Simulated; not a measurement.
# Ba2BiYO6, PBE: a self-consistent calculation at fixed positions

Program: an electronic-structure code (development build), plane waves with its own PAW datasets. The cell is strained, with displaced atoms. It was generated, and needn't be a real material.

## Input

Lengths are in Å, energies in eV and positions fractional. Keys for the starting density, mixing and convergence are left out.

```yaml
crystal:
  lattice:
    - [0.030148, 4.372155, 4.394858]
    - [4.359968, 0.05401, 4.370997]
    - [4.394943, 4.383269, 0.019034]
  atoms:
    - { symbol: Ba, position: [0.269646, 0.25033, 0.253087] }
    - { symbol: Ba, position: [0.764021, 0.755826, 0.730862] }
    - { symbol: Bi, position: [0.00106, 0.02242, 0.985516] }
    - { symbol: "Y", position: [0.499048, 0.490057, 0.495297] }
    - { symbol: O, position: [0.743742, 0.256543, 0.22758] }
    - { symbol: O, position: [0.226571, 0.763189, 0.253019] }
    - { symbol: O, position: [0.235727, 0.770285, 0.734002] }
    - { symbol: O, position: [0.768226, 0.240684, 0.756431] }
    - { symbol: O, position: [0.238238, 0.247561, 0.739462] }
    - { symbol: O, position: [0.760002, 0.756693, 0.247915] }
kpoints:
  mp_grid: { grid: [4, 4, 4], shift: [0.0, 0.5, 0.0] }
magnetization:
  spin_polarized: false
scf:
  occupations: { method: fermi_dirac }
  lower_state_search: "off"
hamiltonian:
  pseudopotentials: { kind: paw }
  xc: pbe
basis:
  ecutwfc: 420
```

## Result

- Free energy: -31557.7491 eV per cell, -3155.7749 eV per atom (its zero depends on the PAW datasets)
- Energy extrapolated to zero smearing: -31557.7491 eV per cell
- Valence electrons: 82
- k-points at the start of the run: 32
- Spin: not polarised

Electrons near each atom are the smooth valence density's integral over a sphere (radii in Å: Ba 1.40, Bi 1.40, Y 1.40, O 0.95). The spheres may overlap, only waves up to 11 Å⁻¹ are summed, and the values aren't ionic charges.

| Atom | Electrons |
|---|---|
| Ba 1 | 7.33 |
| Ba 2 | 7.32 |
| Bi 3 | 13.19 |
| Y 4 | 9.09 |
| O 5 | 5.69 |
| O 6 | 5.64 |
| O 7 | 5.62 |
| O 8 | 5.69 |
| O 9 | 5.71 |
| O 10 | 5.60 |

Long-wave Fourier components of the smooth valence density, as the integral over the cell of the density times exp(-iG·r), in electrons:

| h k l | d, Å | Re | Im |
|---|---|---|---|
| 1 1 1 | 5.077 | 6.88 | -1.33 |
| 0 0 1 | 5.047 | 2.43 | 0.72 |
| 1 0 0 | 5.030 | 5.62 | -0.04 |
| 0 1 0 | 4.993 | 5.04 | -2.02 |
| 1 1 0 | 4.373 | 17.1 | 0.32 |
| 0 1 1 | 4.362 | 17.1 | -0.76 |
| 1 0 1 | 4.350 | 17.0 | 4.39 |
| 1 1 2 | 3.103 | 11.5 | -0.08 |
| 2 1 1 | 3.099 | 11.5 | 0.04 |
| 1 0 -1 | 3.090 | 11.2 | -0.77 |
| 1 2 1 | 3.087 | 11.2 | -2.04 |
| 0 1 -1 | 3.069 | 10.8 | -3.68 |
| 1 -1 0 | 3.057 | 11.3 | -1.33 |
| 2 2 1 | 2.645 | 1.53 | -2.08 |

This state isn't known to be the ground state.
